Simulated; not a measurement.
# OsF6Se, PBE0: a self-consistent calculation at fixed positions

Program: an electronic-structure code (development build), plane waves with its own PAW datasets. The cell is a known structure type with other elements put in, at an estimated volume. It was generated, and needn't be a real material.

## Input

Lengths are in Å, energies in eV and positions fractional. Keys for the starting density, mixing and convergence are left out.

```yaml
crystal:
  lattice:
    - [4.8387, 0.0, 0.0]
    - [-0.604774, 4.800754, 0.0]
    - [-0.604774, -0.685736, 4.751534]
  atoms:
    - { symbol: Os, position: [0.0, 0.0, 0.0] }
    - { symbol: F, position: [0.717, 0.789, 0.103] }
    - { symbol: F, position: [0.103, 0.717, 0.789] }
    - { symbol: F, position: [0.789, 0.103, 0.717] }
    - { symbol: F, position: [0.283, 0.211, 0.897] }
    - { symbol: F, position: [0.897, 0.283, 0.211] }
    - { symbol: F, position: [0.211, 0.897, 0.283] }
    - { symbol: Se, position: [0.5, 0.5, 0.5] }
kpoints:
  mp_grid: { grid: [2, 2, 2], shift: [0, 0, 0] }
magnetization:
  spin_polarized: false
scf:
  occupations: { method: fermi_dirac }
hamiltonian:
  pseudopotentials: { kind: paw }
  xc: pbe0
basis:
  ecutwfc: 420
```

## Result

The hybrid ran on the mesh above. Its free energy and density were then corrected to a 4×4×4 mesh, by adding the change that a PBE run showed between the two meshes.

- Free energy: -21692.1692 eV per cell, -2711.5212 eV per atom (its zero depends on the PAW datasets)
- Valence electrons: 74
- k-points at the start of the run: 4
- Spin: not polarised

Electrons near each atom are the smooth valence density's integral over a sphere (radii in Å: Os 1.40, F 0.96, Se 1.40). The spheres may overlap, only waves up to 11 Å⁻¹ are summed, and the values aren't ionic charges.

| Atom | Electrons |
|---|---|
| Os 1 | 17.52 |
| F 2 | 6.84 |
| F 3 | 6.84 |
| F 4 | 6.84 |
| F 5 | 6.84 |
| F 6 | 6.84 |
| F 7 | 6.84 |
| Se 8 | 14.42 |

Long-wave Fourier components of the smooth valence density, as its integral over the cell times exp(-iG·r), in electrons:

| h k l | d, Å | Re | Im |
|---|---|---|---|
| 0 0 1 | 4.752 | 9.25 | 0.00 |
| 1 0 0 | 4.752 | 9.25 | 0.00 |
| 0 1 0 | 4.752 | 9.25 | 0.00 |
| 0 1 -1 | 3.629 | 19.4 | 0.00 |
| 1 0 -1 | 3.629 | 19.4 | 0.00 |
| 1 -1 0 | 3.629 | 19.4 | 0.00 |
| 1 0 1 | 3.143 | 22.1 | 0.00 |
| 0 1 1 | 3.143 | 22.1 | 0.00 |
| 1 1 0 | 3.143 | 22.1 | 0.00 |
| 1 -1 1 | 2.884 | 4.44 | 0.00 |
| 1 -1 -1 | 2.884 | 4.44 | 0.00 |
| 1 1 -1 | 2.884 | 4.44 | 0.00 |
| 1 1 1 | 2.419 | -24.1 | 0.00 |
| 0 0 2 | 2.376 | 1.41 | 0.00 |

A later search on this cell and these settings reached a state 46 meV per atom lower, so the state above isn't the ground state.
